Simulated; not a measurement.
# NiGa2S4, r2SCAN: a self-consistent calculation at fixed positions

Program: an electronic-structure code (development build), plane waves with its own PAW datasets. The cell is a known structure type with other elements put in, at an estimated volume. It was generated, and needn't be a real material.

## Input

Lengths are in Å, energies in eV and positions fractional. Keys for the starting density, mixing and convergence are left out.

```yaml
crystal:
  lattice:
    - [3.6861705, 0.0, 0.0]
    - [-1.84308525, 3.19232031, 0.0]
    - [0.0, 0.0, 12.16214265]
  atoms:
    - { symbol: Ni, position: [0.0, 0.0, 0.5] }
    - { symbol: Ga, position: [0.3333, 0.6667, 0.2092] }
    - { symbol: Ga, position: [0.6667, 0.3333, 0.7908] }
    - { symbol: S, position: [0.3333, 0.6667, 0.8694] }
    - { symbol: S, position: [0.6667, 0.3333, 0.1306] }
    - { symbol: S, position: [0.3333, 0.6667, 0.3927] }
    - { symbol: S, position: [0.6667, 0.3333, 0.6073] }
kpoints:
  mp_grid: { grid: [6, 6, 2], shift: [0.0, 0.0, 0.5] }
magnetization:
  spin_polarized: true
scf:
  occupations: { method: fermi_dirac }
hamiltonian:
  pseudopotentials: { kind: paw }
  xc: r2scan
basis:
  ecutwfc: 500
```

## Result

- Free energy: -17054.0884 eV per cell, -2436.2983 eV per atom (its zero depends on the PAW datasets)
- Energy extrapolated to zero smearing: -17054.0878 eV per cell
- Valence electrons: 68
- k-points at the start of the run: 21
- Spin: collinear
- Total spin moment of the cell: about 2.0 μB

Electrons near each atom are the smooth valence density's integral over a sphere (radii in Å: Ni 1.38, Ga 1.40, S 1.32). The spheres may overlap, only waves up to 11 Å⁻¹ are summed, and the values aren't ionic charges. The spin moments are the program's own, from other spheres that don't overlap.

| Atom | Electrons | Spin moment, μB |
|---|---|---|
| Ni 1 | 17.22 | 1.49 |
| Ga 2 | 12.27 | 0.01 |
| Ga 3 | 12.27 | 0.01 |
| S 4 | 5.39 | 0.01 |
| S 5 | 5.39 | 0.01 |
| S 6 | 5.42 | 0.15 |
| S 7 | 5.42 | 0.15 |

Long-wave Fourier components of the smooth valence density, as its integral over the cell times exp(-iG·r), in electrons:

| h k l | d, Å | Re | Im |
|---|---|---|---|
| 0 0 1 | 12.162 | -12.4 | 0.00 |
| 0 0 2 | 6.081 | -2.04 | 0.00 |
| 0 0 3 | 4.054 | -31.7 | 0.00 |
| 0 1 0 | 3.192 | -1.33 | 0.00 |
| 1 0 0 | 3.192 | -1.33 | 0.00 |
| 1 -1 0 | 3.192 | -1.34 | 0.00 |
| 0 1 1 | 3.088 | -0.99 | 0.00 |
| 0 1 -1 | 3.088 | -30.5 | 0.00 |
| 1 0 1 | 3.088 | -30.5 | 0.00 |
| 1 0 -1 | 3.088 | -0.99 | 0.00 |
| 1 -1 1 | 3.088 | -1.00 | 0.00 |
| 1 -1 -1 | 3.088 | -30.5 | 0.00 |
| 0 0 4 | 3.041 | 12.7 | 0.00 |
| 0 1 2 | 2.826 | 19.8 | 0.00 |

This state isn't known to be the ground state.
